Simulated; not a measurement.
# C2H4Cl2Li2, PBE: a self-consistent calculation at fixed positions

Program: an electronic-structure code (development build), plane waves with its own PAW datasets. The cell is a known structure type with other elements put in, at an estimated volume. It was generated, and needn't be a real material.

## Input

Lengths are in Å, energies in eV and positions fractional. Keys for the starting density, mixing and convergence are left out.

```yaml
crystal:
  lattice:
    - [6.871767, 0.0, 0.0]
    - [0.0, 4.211542, 0.0]
    - [-1.592663, 0.0, 4.842699]
  atoms:
    - { symbol: C, position: [0.1916, 0.8602, 0.3506] }
    - { symbol: C, position: [0.8084, 0.3602, 0.6494] }
    - { symbol: H, position: [0.15, 0.6089, 0.292] }
    - { symbol: H, position: [0.85, 0.1089, 0.708] }
    - { symbol: H, position: [0.265, 0.894, 0.572] }
    - { symbol: H, position: [0.735, 0.394, 0.428] }
    - { symbol: Cl, position: [0.3661, 0.9939, 0.1699] }
    - { symbol: Cl, position: [0.6339, 0.4939, 0.8301] }
    - { symbol: Li, position: [0.014, 0.0425, 0.2628] }
    - { symbol: Li, position: [0.986, 0.5425, 0.7372] }
kpoints:
  mp_grid: { grid: [3, 4, 4], shift: [0.5, 0.0, 0.5] }
magnetization:
  spin_polarized: false
scf:
  occupations: { method: fermi_dirac }
  lower_state_search: "off"
hamiltonian:
  pseudopotentials: { kind: paw }
  xc: pbe
basis:
  ecutwfc: 420
```

## Result

- Free energy: -3127.6749 eV per cell, -312.7675 eV per atom (its zero depends on the PAW datasets)
- Energy extrapolated to zero smearing: -3127.6748 eV per cell
- Valence electrons: 32
- k-points at the start of the run: 18
- Spin: not polarised

Electrons near each atom are the smooth valence density's integral over a sphere (radii in Å: C 1.06, H 0.66, Cl 1.28, Li 1.40). The spheres may overlap, only waves up to 11 Å⁻¹ are summed, and the values aren't ionic charges.

| Atom | Electrons |
|---|---|
| C 1 | 4.51 |
| C 2 | 4.51 |
| H 3 | 0.85 |
| H 4 | 0.85 |
| H 5 | 0.86 |
| H 6 | 0.86 |
| Cl 7 | 6.31 |
| Cl 8 | 6.31 |
| Li 9 | 4.11 |
| Li 10 | 4.11 |

Long-wave Fourier components of the smooth valence density, as its integral over the cell times exp(-iG·r), in electrons:

| h k l | d, Å | Re | Im |
|---|---|---|---|
| 1 0 0 | 6.528 | 0.30 | 0.00 |
| 0 0 1 | 4.843 | -1.16 | 0.00 |
| 1 0 -1 | 4.645 | 7.60 | 0.00 |
| 1 1 0 | 3.539 | 5.76 | -10.4 |
| 1 -1 0 | 3.539 | -5.76 | -10.4 |
| 1 0 1 | 3.413 | -14.7 | 0.00 |
| 2 0 0 | 3.264 | -2.76 | 0.00 |
| 2 0 -1 | 3.211 | 1.30 | 0.00 |
| 0 1 1 | 3.178 | 3.04 | -11.5 |
| 0 1 -1 | 3.178 | -3.04 | 11.5 |
| 1 1 -1 | 3.120 | -3.69 | -0.23 |
| 1 -1 -1 | 3.120 | 3.69 | -0.23 |
| 1 1 1 | 2.651 | -1.99 | -0.56 |
| 1 -1 1 | 2.651 | 1.99 | -0.56 |

This state isn't known to be the ground state.
